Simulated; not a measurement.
# CH3, Hartree-Fock: a self-consistent calculation at fixed positions

Program: an electronic-structure code (development build), plane waves with its own PAW datasets. The system is an isolated atom, molecule or cluster in a periodic box.

## Input

Lengths are in Å, energies in eV and positions fractional. Keys for the starting density, mixing and convergence are left out.

```yaml
crystal:
  lattice:
    - [8.863441, 0.0, 0.0]
    - [0.0, 9.384033, 0.0]
    - [0.0, 0.0, 8.303065]
  atoms:
    - { symbol: C, position: [0.472712617, 0.465054324, 0.471343243], spin: 1.0 }
    - { symbol: H, position: [0.407021949, 0.44117687, 0.564488773] }
    - { symbol: H, position: [0.487208153, 0.575905533, 0.435511227] }
    - { symbol: H, position: [0.592978051, 0.424094467, 0.516841723] }
kpoints:
  mp_grid: { grid: [1, 1, 1], shift: [0, 0, 0] }
magnetization:
  spin_polarized: true
scf:
  occupations: { method: gaussian, width: 0.0368 }
hamiltonian:
  pseudopotentials: { kind: paw }
  xc: hf
basis:
  ecutwfc: 420
```

## Result

- Free energy: -290.8000 eV per cell, -72.7000 eV per atom (its zero depends on the PAW datasets)
- Valence electrons: 7
- k-points at the start of the run: 1
- Spin: collinear
- Total spin moment of the cell: about 1.0 μB

Electrons near each atom are the smooth valence density's integral over a sphere (radii in Å: C 1.06, H 0.66). The spheres may overlap, only waves up to 11 Å⁻¹ are summed, and the values aren't ionic charges. The spin moments are the program's own, from other spheres that don't overlap.

| Atom | Electrons | Spin moment, μB |
|---|---|---|
| C 1 | 4.17 | 0.15 |
| H 2 | 1.02 | 0.00 |
| H 3 | 0.88 | -0.01 |
| H 4 | 0.77 | -0.01 |

Long-wave Fourier components of the smooth valence density, as its integral over the cell times exp(-iG·r), in electrons:

| h k l | d, Å | Re | Im |
|---|---|---|---|
| 0 1 0 | 9.384 | -6.28 | -1.20 |
| 1 0 0 | 8.863 | -6.23 | -0.72 |
| 0 0 1 | 8.303 | -6.32 | -0.62 |
| 1 1 0 | 6.444 | 5.55 | 1.69 |
| 1 -1 0 | 6.444 | 5.65 | -0.32 |
| 0 1 1 | 6.218 | 5.82 | 1.66 |
| 0 1 -1 | 6.218 | 5.54 | 0.55 |
| 1 0 1 | 6.060 | 5.62 | 1.25 |
| 1 0 -1 | 6.060 | 5.64 | 0.00 |
| 1 1 1 | 5.090 | -5.15 | -2.11 |
| 1 1 -1 | 5.090 | -4.92 | -0.93 |
| 1 -1 1 | 5.090 | -4.98 | -0.20 |
| 1 -1 -1 | 5.090 | -5.23 | 0.87 |
| 0 2 0 | 4.692 | 4.50 | 1.93 |

This state isn't known to be the ground state.
